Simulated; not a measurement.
# K3GaF6, a composed functional: a self-consistent calculation at fixed positions

Program: an electronic-structure code (development build), plane waves with its own PAW datasets. The cell is strained, with displaced atoms. It was generated, and needn't be a real material.

## Input

Lengths are in Å, energies in eV and positions fractional. Keys for the starting density, mixing and convergence are left out.

```yaml
crystal:
  lattice:
    - [-0.054423, 4.387046, 4.366701]
    - [4.410489, -0.068305, 4.380582]
    - [4.260178, 4.250617, 0.082006]
  atoms:
    - { symbol: K, position: [0.255454, 0.240293, 0.212065] }
    - { symbol: K, position: [0.753891, 0.721815, 0.748514] }
    - { symbol: K, position: [0.941335, 0.04792, 0.99189] }
    - { symbol: Ga, position: [0.480135, 0.525618, 0.452324] }
    - { symbol: F, position: [0.742576, 0.293966, 0.294855] }
    - { symbol: F, position: [0.295922, 0.651919, 0.324283] }
    - { symbol: F, position: [0.284446, 0.689039, 0.747895] }
    - { symbol: F, position: [0.708291, 0.305689, 0.687752] }
    - { symbol: F, position: [0.276181, 0.312988, 0.754252] }
    - { symbol: F, position: [0.700754, 0.718208, 0.266879] }
kpoints:
  mp_grid: { grid: [4, 4, 4], shift: [0.5, 0.5, 0.5] }
magnetization:
  spin_polarized: false
scf:
  occupations: { method: fermi_dirac }
  lower_state_search: "off"
hamiltonian:
  pseudopotentials: { kind: paw }
  xc: { exchange: pbe, correlation: pbe }
basis:
  ecutwfc: 420
```

## Result

- Free energy: -13251.7760 eV per cell, -1325.1776 eV per atom (its zero depends on the PAW datasets)
- Energy extrapolated to zero smearing: -13251.7760 eV per cell
- Valence electrons: 82
- k-points at the start of the run: 32
- Spin: not polarised

Electrons near each atom are the smooth valence density's integral over a sphere (radii in Å: K 1.40, Ga 1.40, F 0.96). The spheres may overlap, only waves up to 11 Å⁻¹ are summed, and the values aren't ionic charges.

| Atom | Electrons |
|---|---|
| K 1 | 7.83 |
| K 2 | 7.79 |
| K 3 | 7.94 |
| Ga 4 | 16.16 |
| F 5 | 6.79 |
| F 6 | 7.18 |
| F 7 | 6.71 |
| F 8 | 6.74 |
| F 9 | 6.76 |
| F 10 | 6.77 |

Long-wave Fourier components of the smooth valence density, as its integral over the cell times exp(-iG·r), in electrons:

| h k l | d, Å | Re | Im |
|---|---|---|---|
| 0 1 0 | 5.110 | -19.0 | -1.19 |
| 1 0 0 | 5.088 | -12.7 | 1.18 |
| 1 1 1 | 5.005 | -17.7 | -0.89 |
| 0 0 1 | 4.880 | -9.60 | -1.93 |
| 0 1 1 | 4.358 | 17.5 | -3.23 |
| 1 0 1 | 4.349 | 17.9 | 3.45 |
| 1 1 0 | 4.331 | 17.9 | 0.26 |
| 1 -1 0 | 3.154 | 16.2 | 8.87 |
| 1 2 1 | 3.107 | 18.1 | 8.22 |
| 2 1 1 | 3.095 | 15.6 | 4.51 |
| 0 1 -1 | 3.044 | 16.5 | -4.60 |
| 1 0 -1 | 3.038 | 13.4 | -3.26 |
| 1 1 2 | 3.008 | 13.7 | 9.87 |
| 0 2 1 | 2.674 | -7.53 | -2.17 |

This state isn't known to be the ground state.
